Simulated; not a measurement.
# Si2I6Br2, PBE: a self-consistent calculation at fixed positions

Program: an electronic-structure code (development build), plane waves with its own PAW datasets. The cell is a known structure type with other elements put in, at an estimated volume. It was generated, and needn't be a real material.

## Input

Lengths are in Å, energies in eV and positions fractional. Keys for the starting density, mixing and convergence are left out.

```yaml
crystal:
  lattice:
    - [3.98596, 6.903885, 0.0]
    - [-3.98596, 6.903885, 0.0]
    - [0.0, 0.0, 6.647192]
  atoms:
    - { symbol: Si, position: [0.3333, 0.3334, 0.25] }
    - { symbol: Si, position: [0.6666, 0.6667, 0.75] }
    - { symbol: I, position: [0.169, 0.662, 0.75] }
    - { symbol: I, position: [0.338, 0.831, 0.25] }
    - { symbol: I, position: [0.169, 0.169, 0.75] }
    - { symbol: I, position: [0.831, 0.338, 0.25] }
    - { symbol: I, position: [0.662, 0.169, 0.75] }
    - { symbol: I, position: [0.831, 0.831, 0.25] }
    - { symbol: Br, position: [0.0, 0.0, 0.0] }
    - { symbol: Br, position: [0.0, 0.0, 0.5] }
kpoints:
  mp_grid: { grid: [3, 3, 3], shift: [0.0, 0.0, 0.0] }
magnetization:
  spin_polarized: false
scf:
  occupations: { method: fermi_dirac }
  lower_state_search: "off"
hamiltonian:
  pseudopotentials: { kind: paw }
  xc: pbe
basis:
  ecutwfc: 420
```

## Result

- Free energy: -51905.1284 eV per cell, -5190.5128 eV per atom (its zero depends on the PAW datasets)
- Energy extrapolated to zero smearing: -51904.9670 eV per cell
- Valence electrons: 124
- k-points at the start of the run: 8
- Spin: not polarised

Electrons near each atom are the smooth valence density's integral over a sphere (radii in Å: Si 1.40, I 1.40, Br 1.40). The spheres may overlap, only waves up to 11 Å⁻¹ are summed, and the values aren't ionic charges.

| Atom | Electrons |
|---|---|
| Si 1 | 2.37 |
| Si 2 | 2.37 |
| I 3 | 15.00 |
| I 4 | 15.00 |
| I 5 | 15.00 |
| I 6 | 15.00 |
| I 7 | 15.00 |
| I 8 | 15.00 |
| Br 9 | 6.12 |
| Br 10 | 6.12 |

Long-wave Fourier components of the smooth valence density, as its integral over the cell times exp(-iG·r), in electrons:

| h k l | d, Å | Re | Im |
|---|---|---|---|
| 0 1 0 | 6.904 | 22.3 | 0.00 |
| 1 0 0 | 6.904 | 22.3 | 0.00 |
| 1 1 0 | 6.904 | 22.3 | 0.00 |
| 0 1 1 | 4.788 | 20.5 | 0.00 |
| 0 1 -1 | 4.788 | -20.5 | 0.00 |
| 1 0 1 | 4.788 | 20.5 | 0.00 |
| 1 0 -1 | 4.788 | -20.5 | 0.00 |
| 1 1 1 | 4.788 | -20.5 | 0.00 |
| 1 1 -1 | 4.788 | 20.5 | 0.00 |
| 1 -1 0 | 3.986 | -13.2 | 0.00 |
| 1 2 0 | 3.986 | -13.2 | 0.00 |
| 2 1 0 | 3.986 | -13.2 | 0.00 |
| 0 2 0 | 3.452 | -28.0 | 0.00 |
| 2 0 0 | 3.452 | -28.0 | 0.00 |

This state isn't known to be the ground state.
